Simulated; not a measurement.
# BaMg2Li2Si2, r2SCAN: a self-consistent calculation at fixed positions

Program: an electronic-structure code (development build), plane waves with its own PAW datasets. The cell is strained, with displaced atoms. It was generated, and needn't be a real material.

## Input

Lengths are in Å, energies in eV and positions fractional. Keys for the starting density, mixing and convergence are left out.

```yaml
crystal:
  lattice:
    - [2.268488, 3.978156, 0.005971]
    - [-2.284354, 3.987316, 0.018675]
    - [-2.303164, 1.359147, 8.570886]
  atoms:
    - { symbol: Ba, position: [0.950264, 0.052934, 0.011779] }
    - { symbol: Mg, position: [0.834465, 0.280504, 0.578526] }
    - { symbol: Mg, position: [0.093916, 0.691782, 0.378162] }
    - { symbol: Li, position: [0.321468, 0.214018, 0.255192] }
    - { symbol: Li, position: [0.649329, 0.856366, 0.69381] }
    - { symbol: Si, position: [0.705082, 0.534119, 0.234904] }
    - { symbol: Si, position: [0.254752, 0.506834, 0.726342] }
kpoints:
  mp_grid: { grid: [5, 5, 2], shift: [0.5, 0.5, 0.0] }
magnetization:
  spin_polarized: false
scf:
  occupations: { method: methfessel_paxton, width: 0.0166 }
  lower_state_search: "off"
hamiltonian:
  pseudopotentials: { kind: paw }
  xc: r2scan
basis:
  ecutwfc: 500
```

## Result

- Free energy: -11507.0924 eV per cell, -1643.8703 eV per atom (its zero depends on the PAW datasets)
- Energy extrapolated to zero smearing: -11507.0924 eV per cell
- Valence electrons: 44
- k-points at the start of the run: 26
- Spin: not polarised

Electrons near each atom are the smooth valence density's integral over a sphere (radii in Å: Ba 1.40, Mg 1.40, Li 1.40, Si 1.40). The spheres may overlap, only waves up to 11 Å⁻¹ are summed, and the values aren't ionic charges.

| Atom | Electrons |
|---|---|
| Ba 1 | 7.41 |
| Mg 2 | 8.89 |
| Mg 3 | 8.93 |
| Li 4 | 2.87 |
| Li 5 | 2.86 |
| Si 6 | 3.29 |
| Si 7 | 3.16 |

Long-wave Fourier components of the smooth valence density, as its integral over the cell times exp(-iG·r), in electrons:

| h k l | d, Å | Re | Im |
|---|---|---|---|
| 0 0 1 | 8.560 | -7.82 | -2.84 |
| 0 0 2 | 4.280 | 1.79 | -1.97 |
| 1 1 0 | 3.932 | 8.86 | 2.87 |
| 0 1 1 | 3.918 | 13.2 | 1.01 |
| 1 0 0 | 3.899 | 12.6 | 3.72 |
| 1 1 1 | 3.811 | 3.49 | -0.28 |
| 0 1 0 | 3.775 | -1.69 | -1.84 |
| 1 0 -1 | 3.774 | 2.68 | 1.40 |
| 0 1 2 | 3.382 | -7.42 | -6.80 |
| 1 1 -1 | 3.375 | -5.88 | -2.70 |
| 1 0 1 | 3.359 | -9.57 | -4.16 |
| 1 1 2 | 3.157 | -1.00 | -5.28 |
| 1 0 -2 | 3.132 | -2.63 | 1.74 |
| 0 1 -1 | 3.124 | 1.28 | -1.85 |

This state isn't known to be the ground state.
